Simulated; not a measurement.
# Bi2PrReO4, PBE: a self-consistent calculation at fixed positions

Program: an electronic-structure code (development build), plane waves with its own PAW datasets. The cell is a known structure type with other elements put in, then strained and with its atoms displaced. It was generated, and needn't be a real material.

## Input

Lengths are in Å, energies in eV and positions fractional. Keys for the starting density, mixing and convergence are left out.

```yaml
crystal:
  lattice:
    - [3.741478, 0.000982, 0.005501]
    - [0.000982, 3.748284, -0.005493]
    - [0.012897, -0.012877, 8.775632]
  atoms:
    - { symbol: Bi, position: [0.498085, 0.499924, 0.731213] }
    - { symbol: Bi, position: [0.511615, 0.474877, 0.275733] }
    - { symbol: Pr, position: [0.997039, 0.001447, 0.992003] }
    - { symbol: Re, position: [0.972776, 0.995392, 0.498644] }
    - { symbol: O, position: [0.514532, 0.009036, 0.833045] }
    - { symbol: O, position: [0.990227, 0.496728, 0.831316] }
    - { symbol: O, position: [0.488669, 0.004708, 0.154377] }
    - { symbol: O, position: [0.97601, 0.456609, 0.163418] }
kpoints:
  mp_grid: { grid: [5, 5, 2], shift: [0.0, 0.0, 0.0] }
magnetization:
  spin_polarized: false
scf:
  occupations: { method: fermi_dirac }
  lower_state_search: "off"
hamiltonian:
  pseudopotentials: { kind: paw }
  xc: pbe
basis:
  ecutwfc: 420
```

## Result

- Free energy: -44859.6555 eV per cell, -5607.4569 eV per atom (its zero depends on the PAW datasets)
- Energy extrapolated to zero smearing: -44859.3717 eV per cell
- Valence electrons: 82
- k-points at the start of the run: 26
- Spin: not polarised

Electrons near each atom are the smooth valence density's integral over a sphere (radii in Å: Bi 1.40, Pr 1.40, Re 1.40, O 0.95). The spheres may overlap, only waves up to 11 Å⁻¹ are summed, and the values aren't ionic charges.

| Atom | Electrons |
|---|---|
| Bi 1 | 13.18 |
| Bi 2 | 13.07 |
| Pr 3 | 10.67 |
| Re 4 | 13.18 |
| O 5 | 5.84 |
| O 6 | 5.84 |
| O 7 | 5.78 |
| O 8 | 5.80 |

Long-wave Fourier components of the smooth valence density, as its integral over the cell times exp(-iG·r), in electrons:

| h k l | d, Å | Re | Im |
|---|---|---|---|
| 0 0 1 | 8.776 | 5.80 | 0.86 |
| 0 0 2 | 4.388 | -10.7 | 1.36 |
| 0 1 0 | 3.748 | -1.38 | -3.17 |
| 1 0 0 | 3.741 | -1.85 | 3.60 |
| 0 1 -1 | 3.451 | 2.62 | -1.11 |
| 1 0 1 | 3.445 | 0.26 | -0.91 |
| 0 1 1 | 3.443 | -1.94 | -0.99 |
| 1 0 -1 | 3.438 | -0.63 | -1.12 |
| 0 0 3 | 2.925 | -13.8 | -1.30 |
| 0 1 -2 | 2.854 | 28.1 | 2.23 |
| 1 0 2 | 2.851 | 26.0 | 0.74 |
| 0 1 2 | 2.846 | 27.0 | 1.77 |
| 1 0 -2 | 2.843 | 26.9 | 0.26 |
| 1 1 0 | 2.649 | 9.04 | 0.53 |

This state isn't known to be the ground state.
